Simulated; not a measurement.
# Pt2Si3, PBE with spin-orbit coupling: a self-consistent calculation at fixed positions

Program: an electronic-structure code (development build), plane waves with its own PAW datasets. The cell is a known structure type with other elements put in, at an estimated volume. It was generated, and needn't be a real material.

## Input

Lengths are in Å, energies in eV and positions fractional. Keys for the starting density, mixing and convergence are left out.

```yaml
crystal:
  lattice:
    - [4.134044, 0.0, 0.0]
    - [-2.067022, 3.58019, 0.0]
    - [0.0, 0.0, 5.064694]
  atoms:
    - { symbol: Pt, position: [0.3333, 0.6667, 0.16] }
    - { symbol: Pt, position: [0.6667, 0.3333, 0.84] }
    - { symbol: Si, position: [0.0, 0.0, 0.0] }
    - { symbol: Si, position: [0.3333, 0.6667, 0.633] }
    - { symbol: Si, position: [0.6667, 0.3333, 0.367] }
kpoints:
  mp_grid: { grid: [5, 5, 4], shift: [0.0, 0.0, 0.0] }
magnetization:
  noncollinear: true
  spin_orbit: true
scf:
  occupations: { method: fermi_dirac }
hamiltonian:
  pseudopotentials: { kind: paw_fr }
  xc: pbe
basis:
  ecutwfc: 420
```

## Result

- Free energy: -27023.2177 eV per cell, -5404.6435 eV per atom (its zero depends on the PAW datasets)
- Energy extrapolated to zero smearing: -27023.1717 eV per cell
- Valence electrons: 48
- k-points at the start of the run: 33
- Spin: spinor wavefunctions, with every site's spin moment under 0.01 μB

Electrons near each atom are the smooth valence density's integral over a sphere (radii in Å: Pt 1.40, Si 1.40). The spheres may overlap, only waves up to 11 Å⁻¹ are summed, and the values aren't ionic charges.

| Atom | Electrons |
|---|---|
| Pt 1 | 17.40 |
| Pt 2 | 17.40 |
| Si 3 | 3.73 |
| Si 4 | 3.55 |
| Si 5 | 3.55 |

Long-wave Fourier components of the smooth valence density, as the integral over the cell of the density times exp(-iG·r), in electrons:

| h k l | d, Å | Re | Im |
|---|---|---|---|
| 0 0 1 | 5.065 | 15.1 | 0.00 |
| 1 0 0 | 3.580 | -12.5 | 0.00 |
| 0 1 0 | 3.580 | -12.5 | 0.00 |
| 1 -1 0 | 3.580 | -12.5 | 0.00 |
| 0 1 1 | 2.924 | 10.2 | 0.00 |
| 0 1 -1 | 2.924 | -18.3 | 0.00 |
| 1 0 1 | 2.924 | -18.3 | 0.00 |
| 1 0 -1 | 2.924 | 10.2 | 0.00 |
| 1 -1 1 | 2.924 | 10.2 | 0.00 |
| 1 -1 -1 | 2.924 | -18.3 | 0.00 |
| 0 0 2 | 2.532 | -7.35 | 0.00 |
| 0 1 2 | 2.067 | 13.6 | 0.00 |
| 0 1 -2 | 2.067 | -7.58 | 0.00 |
| 1 0 2 | 2.067 | -7.58 | 0.00 |

This state isn't known to be the ground state.
